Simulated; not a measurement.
# Ba5Cd2Sb4O2, PBEsol: a self-consistent calculation at fixed positions

Program: an electronic-structure code (development build), plane waves with its own PAW datasets. The cell is strained, with displaced atoms. It was generated, and needn't be a real material.

## Input

Lengths are in Å, energies in eV and positions fractional. Keys for the starting density, mixing and convergence are left out.

```yaml
crystal:
  lattice:
    - [0.054537, 4.671299, 0.018239]
    - [8.3251, -2.240214, 0.040501]
    - [-0.358898, 2.298461, -8.729291]
  atoms:
    - { symbol: Ba, position: [0.045543, 0.343708, 0.295019] }
    - { symbol: Ba, position: [0.950432, 0.655808, 0.7144] }
    - { symbol: Ba, position: [0.292982, 0.95292, 0.354031] }
    - { symbol: Ba, position: [0.711774, 0.04446, 0.652338] }
    - { symbol: Ba, position: [0.998456, 0.002732, 0.009233] }
    - { symbol: Cd, position: [0.259266, 0.396738, 0.874287] }
    - { symbol: Cd, position: [0.718969, 0.591182, 0.121] }
    - { symbol: Sb, position: [0.375774, 0.723442, 0.987552] }
    - { symbol: Sb, position: [0.642357, 0.277708, 0.013082] }
    - { symbol: Sb, position: [0.417349, 0.358526, 0.572807] }
    - { symbol: Sb, position: [0.588214, 0.633081, 0.440015] }
    - { symbol: O, position: [0.123145, 0.946603, 0.687383] }
    - { symbol: O, position: [0.882675, 0.052388, 0.296874] }
kpoints:
  mp_grid: { grid: [4, 2, 2], shift: [0.0, 0.0, 0.0] }
magnetization:
  spin_polarized: false
scf:
  occupations: { method: methfessel_paxton, width: 0.1303 }
  lower_state_search: "off"
hamiltonian:
  pseudopotentials: { kind: paw }
  xc: pbesol
basis:
  ecutwfc: 420
```

## Result

- Free energy: -72446.8329 eV per cell, -5572.8333 eV per atom (its zero depends on the PAW datasets)
- Energy extrapolated to zero smearing: -72446.8331 eV per cell
- Valence electrons: 162
- k-points at the start of the run: 12
- Spin: not polarised

Electrons near each atom are the smooth valence density's integral over a sphere (radii in Å: Ba 1.40, Cd 1.40, Sb 1.40, O 0.95). The spheres may overlap, only waves up to 11 Å⁻¹ are summed, and the values aren't ionic charges.

| Atom | Electrons |
|---|---|
| Ba 1 | 7.48 |
| Ba 2 | 7.48 |
| Ba 3 | 7.43 |
| Ba 4 | 7.46 |
| Ba 5 | 7.48 |
| Cd 6 | 18.90 |
| Cd 7 | 18.88 |
| Sb 8 | 13.30 |
| Sb 9 | 13.32 |
| Sb 10 | 13.34 |
| Sb 11 | 13.31 |
| O 12 | 5.61 |
| O 13 | 5.62 |

Long-wave Fourier components of the smooth valence density, as its integral over the cell times exp(-iG·r), in electrons:

| h k l | d, Å | Re | Im |
|---|---|---|---|
| 0 0 1 | 8.736 | 19.5 | 1.02 |
| 0 1 0 | 8.340 | -27.2 | -1.60 |
| 0 1 -1 | 6.189 | -20.7 | 0.09 |
| 0 1 1 | 5.887 | -4.16 | -1.21 |
| 1 0 0 | 4.402 | -17.3 | 1.05 |
| 0 0 2 | 4.368 | 22.6 | -2.10 |
| 1 0 1 | 4.358 | 25.1 | 1.37 |
| 1 -1 1 | 4.338 | -13.3 | 2.23 |
| 1 -1 0 | 4.325 | 30.7 | 0.60 |
| 0 2 0 | 4.170 | 5.12 | 0.78 |
| 0 1 -2 | 3.951 | -19.8 | 1.68 |
| 0 2 -1 | 3.839 | 9.74 | 2.27 |
| 0 1 2 | 3.792 | -8.18 | 0.78 |
| 0 2 1 | 3.692 | -32.0 | -2.20 |

This state isn't known to be the ground state.
